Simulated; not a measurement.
# BSc2Si2, a composed functional: a self-consistent calculation at fixed positions

Program: an electronic-structure code (development build), plane waves with its own PAW datasets. The cell is a known structure type with other elements put in, at an estimated volume, with no exact symmetry. It was generated, and needn't be a real material.

## Input

Lengths are in Å, energies in eV and positions fractional. Keys for the starting density, mixing and convergence are left out.

```yaml
crystal:
  lattice:
    - [-0.01169921, 3.71219892, -0.01737]
    - [3.69944894, -0.01169921, -0.02136517]
    - [1.87815879, 1.87812363, -5.90080662]
  atoms:
    - { symbol: B, position: [0.984635, 0.016092, 0.001733] }
    - { symbol: Sc, position: [0.344726, 0.369283, 0.303775] }
    - { symbol: Sc, position: [0.671152, 0.66521, 0.697884] }
    - { symbol: Si, position: [0.164024, 0.152938, 0.707897] }
    - { symbol: Si, position: [0.866032, 0.854745, 0.260942] }
kpoints:
  mp_grid: { grid: [3, 3, 2], shift: [0, 0, 0] }
magnetization:
  spin_polarized: false
scf:
  occupations: { method: cold, width: 0.0242 }
hamiltonian:
  pseudopotentials: { kind: paw }
  xc:
    exchange: pbe
    correlation: pbe
    exx: { coeff: 0.309, omega: 0.122 }
basis:
  ecutwfc: 420
```

## Result

The hybrid ran on the mesh above. Its free energy and density were then corrected to a 5×5×3 mesh, by adding the change that a PBE run showed between the two meshes.

- Free energy: -5698.4032 eV per cell, -1139.6806 eV per atom (its zero depends on the PAW datasets)
- Valence electrons: 33
- k-points at the start of the run: 10
- Spin: not polarised

Electrons near each atom are the smooth valence density's integral over a sphere (radii in Å: B 1.15, Sc 1.40, Si 1.40). The spheres may overlap, only waves up to 11 Å⁻¹ are summed, and the values aren't ionic charges.

| Atom | Electrons |
|---|---|
| B 1 | 3.43 |
| Sc 2 | 9.72 |
| Sc 3 | 9.63 |
| Si 4 | 4.15 |
| Si 5 | 4.38 |

Long-wave Fourier components of the smooth valence density, as its integral over the cell times exp(-iG·r), in electrons:

| h k l | d, Å | Re | Im |
|---|---|---|---|
| 0 0 1 | 5.881 | -4.61 | -0.10 |
| 1 0 1 | 3.550 | -4.82 | 0.68 |
| 0 1 1 | 3.541 | -3.68 | 0.89 |
| 1 0 0 | 3.530 | -3.46 | 0.35 |
| 0 1 0 | 3.517 | -4.56 | 0.69 |
| 0 0 2 | 2.941 | -10.2 | -0.42 |
| 1 0 2 | 2.708 | 10.7 | -0.76 |
| 0 1 2 | 2.706 | 10.9 | -1.75 |
| 1 0 -1 | 2.683 | 11.0 | -0.06 |
| 0 1 -1 | 2.675 | 10.6 | -1.01 |
| 1 -1 0 | 2.629 | 13.5 | 0.75 |
| 1 1 1 | 2.612 | 13.3 | -1.81 |
| 1 -1 -1 | 2.401 | -3.41 | -0.02 |
| 1 1 2 | 2.400 | -1.86 | 0.39 |

This state isn't known to be the ground state.
